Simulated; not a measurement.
# AgMgAsAl2B2O6, r2SCAN: a self-consistent calculation at fixed positions

Program: an electronic-structure code (development build), plane waves with its own PAW datasets. The cell is a stack of two films. It was generated, and needn't be a real material.

## Input

Lengths are in Å, energies in eV and positions fractional. Keys for the starting density, mixing and convergence are left out.

```yaml
crystal:
  lattice:
    - [4.412656, 0.022631, 0.052404]
    - [2.225927, 3.700198, 0.053775]
    - [0.110353, 0.067047, 9.306696]
  atoms:
    - { symbol: Ag, position: [0.611876, 0.213471, 0.189398] }
    - { symbol: Mg, position: [0.266761, 0.890656, 0.094068] }
    - { symbol: As, position: [0.94412, 0.539069, 0.273472] }
    - { symbol: Al, position: [0.745537, 0.431261, 0.506589] }
    - { symbol: Al, position: [0.422641, 0.079657, 0.758059] }
    - { symbol: B, position: [0.75653, 0.379054, 0.877963] }
    - { symbol: B, position: [0.081796, 0.729064, 0.639337] }
    - { symbol: O, position: [0.42236, 0.397093, 0.864318] }
    - { symbol: O, position: [0.06183, 0.097815, 0.872929] }
    - { symbol: O, position: [0.741299, 0.725494, 0.863944] }
    - { symbol: O, position: [0.380582, 0.765393, 0.624122] }
    - { symbol: O, position: [0.770721, 0.04997, 0.625706] }
    - { symbol: O, position: [0.09198, 0.421537, 0.623857] }
kpoints:
  mp_grid: { grid: [5, 5, 2], shift: [0.0, 0.0, 0.5] }
magnetization:
  spin_polarized: false
scf:
  occupations: { method: fermi_dirac, width: 0.1321 }
  lower_state_search: "off"
hamiltonian:
  pseudopotentials: { kind: paw }
  xc: r2scan
basis:
  ecutwfc: 500
```

## Result

- Free energy: -19209.8229 eV per cell, -1477.6787 eV per atom (its zero depends on the PAW datasets)
- Energy extrapolated to zero smearing: -19209.8068 eV per cell
- Valence electrons: 92
- k-points at the start of the run: 25
- Spin: not polarised

Electrons near each atom are the smooth valence density's integral over a sphere (radii in Å: Ag 1.40, Mg 1.40, As 1.40, Al 1.40, B 1.15, O 0.95). The spheres may overlap, only waves up to 11 Å⁻¹ are summed, and the values aren't ionic charges.

| Atom | Electrons |
|---|---|
| Ag 1 | 18.24 |
| Mg 2 | 8.86 |
| As 3 | 14.21 |
| Al 4 | 2.83 |
| Al 5 | 4.73 |
| B 6 | 5.35 |
| B 7 | 5.56 |
| O 8 | 5.93 |
| O 9 | 6.08 |
| O 10 | 5.92 |
| O 11 | 5.99 |
| O 12 | 6.04 |
| O 13 | 6.09 |

Long-wave Fourier components of the smooth valence density, as its integral over the cell times exp(-iG·r), in electrons:

| h k l | d, Å | Re | Im |
|---|---|---|---|
| 0 0 1 | 9.304 | 9.81 | -4.13 |
| 0 0 2 | 4.652 | -22.2 | -14.6 |
| 1 1 0 | 3.803 | 0.42 | 4.96 |
| 1 0 0 | 3.769 | 0.68 | 6.56 |
| 0 1 0 | 3.688 | -3.02 | -6.53 |
| 1 1 1 | 3.555 | 13.7 | 0.39 |
| 1 0 1 | 3.509 | 0.41 | -0.45 |
| 1 1 -1 | 3.487 | 1.12 | -5.64 |
| 1 0 -1 | 3.478 | -15.5 | -2.25 |
| 0 1 1 | 3.446 | -0.66 | -0.14 |
| 0 1 -1 | 3.412 | 14.0 | -8.31 |
| 0 0 3 | 3.101 | -10.7 | 27.4 |
| 1 1 2 | 2.986 | 13.5 | -20.7 |
| 1 0 2 | 2.947 | -6.74 | -3.55 |

This state isn't known to be the ground state.
